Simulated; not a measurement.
# Ge4Rh4Tb4, BLYP: a self-consistent calculation at fixed positions

Program: an electronic-structure code (development build), plane waves with its own PAW datasets. The cell matches entry 1539551 of the Crystallography Open Database, at 1.015 times its volume per atom.

## Input

Lengths are in Å, energies in eV and positions fractional. Keys for the starting density, mixing and convergence are left out.

```yaml
crystal:
  lattice:
    - [7.0026, 0.0, 0.0]
    - [0.0, 4.347682, 0.0]
    - [0.0, 0.0, 7.57744]
  atoms:
    - { symbol: Ge, position: [0.8368, 0.25, 0.5688] }
    - { symbol: Ge, position: [0.6632, 0.75, 0.0688] }
    - { symbol: Ge, position: [0.3368, 0.25, 0.9312] }
    - { symbol: Ge, position: [0.1632, 0.75, 0.4312] }
    - { symbol: Rh, position: [0.219, 0.25, 0.6166] }
    - { symbol: Rh, position: [0.281, 0.75, 0.1166] }
    - { symbol: Rh, position: [0.719, 0.25, 0.8834] }
    - { symbol: Rh, position: [0.781, 0.75, 0.3834] }
    - { symbol: Tb, position: [0.0, 0.25, 0.1913] }
    - { symbol: Tb, position: [0.5, 0.75, 0.6913] }
    - { symbol: Tb, position: [0.5, 0.25, 0.3087] }
    - { symbol: Tb, position: [0.0, 0.75, 0.8087] }
kpoints:
  mp_grid: { grid: [3, 4, 3], shift: [0.5, 0.0, 0.0] }
magnetization:
  spin_polarized: false
scf:
  occupations: { method: gaussian, width: 0.0357 }
  lower_state_search: "off"
hamiltonian:
  pseudopotentials: { kind: paw }
  xc: blyp
basis:
  ecutwfc: 420
```

## Result

- Free energy: -82739.6967 eV per cell, -6894.9747 eV per atom (its zero depends on the PAW datasets)
- Energy extrapolated to zero smearing: -82739.6768 eV per cell
- Valence electrons: 200
- k-points at the start of the run: 12
- Spin: not polarised

Electrons near each atom are the smooth valence density's integral over a sphere (radii in Å: Ge 1.40, Rh 1.40, Tb 1.40). The spheres may overlap, only waves up to 11 Å⁻¹ are summed, and the values aren't ionic charges.

| Atom | Electrons |
|---|---|
| Ge 1 | 13.13 |
| Ge 2 | 13.13 |
| Ge 3 | 13.13 |
| Ge 4 | 13.13 |
| Rh 5 | 16.42 |
| Rh 6 | 16.42 |
| Rh 7 | 16.42 |
| Rh 8 | 16.42 |
| Tb 9 | 16.97 |
| Tb 10 | 16.97 |
| Tb 11 | 16.97 |
| Tb 12 | 16.97 |

Long-wave Fourier components of the smooth valence density, as its integral over the cell times exp(-iG·r), in electrons:

| h k l | d, Å | Re | Im |
|---|---|---|---|
| 1 0 1 | 5.143 | -8.63 | 0.00 |
| 1 0 -1 | 5.143 | -8.63 | 0.00 |
| 0 0 2 | 3.789 | -6.79 | 0.00 |
| 0 1 1 | 3.771 | 1.44 | 0.00 |
| 0 1 -1 | 3.771 | -1.44 | 0.00 |
| 2 0 0 | 3.501 | -12.5 | 0.00 |
| 1 0 2 | 3.332 | -19.0 | 0.00 |
| 1 0 -2 | 3.332 | 19.0 | 0.00 |
| 1 1 1 | 3.320 | 2.14 | 0.00 |
| 1 1 -1 | 3.320 | 2.14 | 0.00 |
| 1 -1 1 | 3.320 | -2.14 | 0.00 |
| 1 -1 -1 | 3.320 | -2.14 | 0.00 |
| 2 0 1 | 3.178 | -3.49 | 0.00 |
| 2 0 -1 | 3.178 | 3.49 | 0.00 |

A later search on this cell and these settings reached a state 49 meV per atom lower, so the state above isn't the ground state.
